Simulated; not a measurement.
# Lu4Se8Mg2, PBE: a self-consistent calculation at fixed positions

Program: an electronic-structure code (development build), plane waves with its own PAW datasets. The cell is a known structure type with other elements put in, then strained and with its atoms displaced. It was generated, and needn't be a real material.

## Input

Lengths are in Å, energies in eV and positions fractional. Keys for the starting density, mixing and convergence are left out.

```yaml
crystal:
  lattice:
    - [0.057262, 5.648538, 5.78185]
    - [5.66023, 0.064321, 5.774791]
    - [5.683725, 5.664974, 0.040826]
  atoms:
    - { symbol: Lu, position: [0.609448, 0.627182, 0.626689] }
    - { symbol: Lu, position: [0.111803, 0.633024, 0.635313] }
    - { symbol: Lu, position: [0.615711, 0.630506, 0.13109] }
    - { symbol: Lu, position: [0.637711, 0.107712, 0.62095] }
    - { symbol: Se, position: [0.372056, 0.368874, 0.385579] }
    - { symbol: Se, position: [0.36741, 0.890889, 0.847236] }
    - { symbol: Se, position: [0.380737, 0.389707, 0.859521] }
    - { symbol: Se, position: [0.869419, 0.365037, 0.880538] }
    - { symbol: Se, position: [0.877642, 0.376239, 0.376251] }
    - { symbol: Se, position: [0.862042, 0.881306, 0.88537] }
    - { symbol: Se, position: [0.390619, 0.880686, 0.363108] }
    - { symbol: Se, position: [0.865144, 0.885851, 0.385701] }
    - { symbol: Mg, position: [0.991003, 0.00266, 0.01116] }
    - { symbol: Mg, position: [0.259037, 0.260535, 0.24858] }
kpoints:
  mp_grid: { grid: [3, 3, 3], shift: [0.5, 0.5, 0.0] }
magnetization:
  spin_polarized: false
scf:
  occupations: { method: fermi_dirac }
  lower_state_search: "off"
hamiltonian:
  pseudopotentials: { kind: paw }
  xc: pbe
basis:
  ecutwfc: 420
```

## Result

- Free energy: -106551.8344 eV per cell, -7610.8453 eV per atom (its zero depends on the PAW datasets)
- Energy extrapolated to zero smearing: -106551.8343 eV per cell
- Valence electrons: 248
- k-points at the start of the run: 14
- Spin: not polarised

Electrons near each atom are the smooth valence density's integral over a sphere (radii in Å: Lu 1.40, Se 1.40, Mg 1.40). The spheres may overlap, only waves up to 11 Å⁻¹ are summed, and the values aren't ionic charges.

| Atom | Electrons |
|---|---|
| Lu 1 | 22.85 |
| Lu 2 | 22.74 |
| Lu 3 | 22.74 |
| Lu 4 | 22.87 |
| Se 5 | 15.16 |
| Se 6 | 15.17 |
| Se 7 | 15.19 |
| Se 8 | 15.14 |
| Se 9 | 15.12 |
| Se 10 | 15.17 |
| Se 11 | 15.19 |
| Se 12 | 15.23 |
| Mg 13 | 9.23 |
| Mg 14 | 9.18 |

Long-wave Fourier components of the smooth valence density, as its integral over the cell times exp(-iG·r), in electrons:

| h k l | d, Å | Re | Im |
|---|---|---|---|
| 1 1 1 | 6.615 | -20.5 | -19.6 |
| 0 0 1 | 6.553 | -25.3 | 24.8 |
| 1 0 0 | 6.526 | -25.6 | 25.8 |
| 0 1 0 | 6.515 | -17.8 | 23.5 |
| 1 1 0 | 5.758 | -0.01 | 1.48 |
| 0 1 1 | 5.643 | -4.26 | -0.31 |
| 1 0 1 | 5.624 | 4.27 | 0.71 |
| 1 2 1 | 4.042 | 15.6 | -12.4 |
| 2 1 1 | 4.040 | 15.8 | -9.36 |
| 1 0 -1 | 4.018 | 15.6 | -0.84 |
| 1 1 2 | 4.012 | 15.1 | 4.69 |
| 0 1 -1 | 4.006 | 15.4 | -0.89 |
| 1 -1 0 | 3.955 | 15.8 | 8.80 |
| 2 2 1 | 3.476 | 38.0 | -33.3 |

This state isn't known to be the ground state.
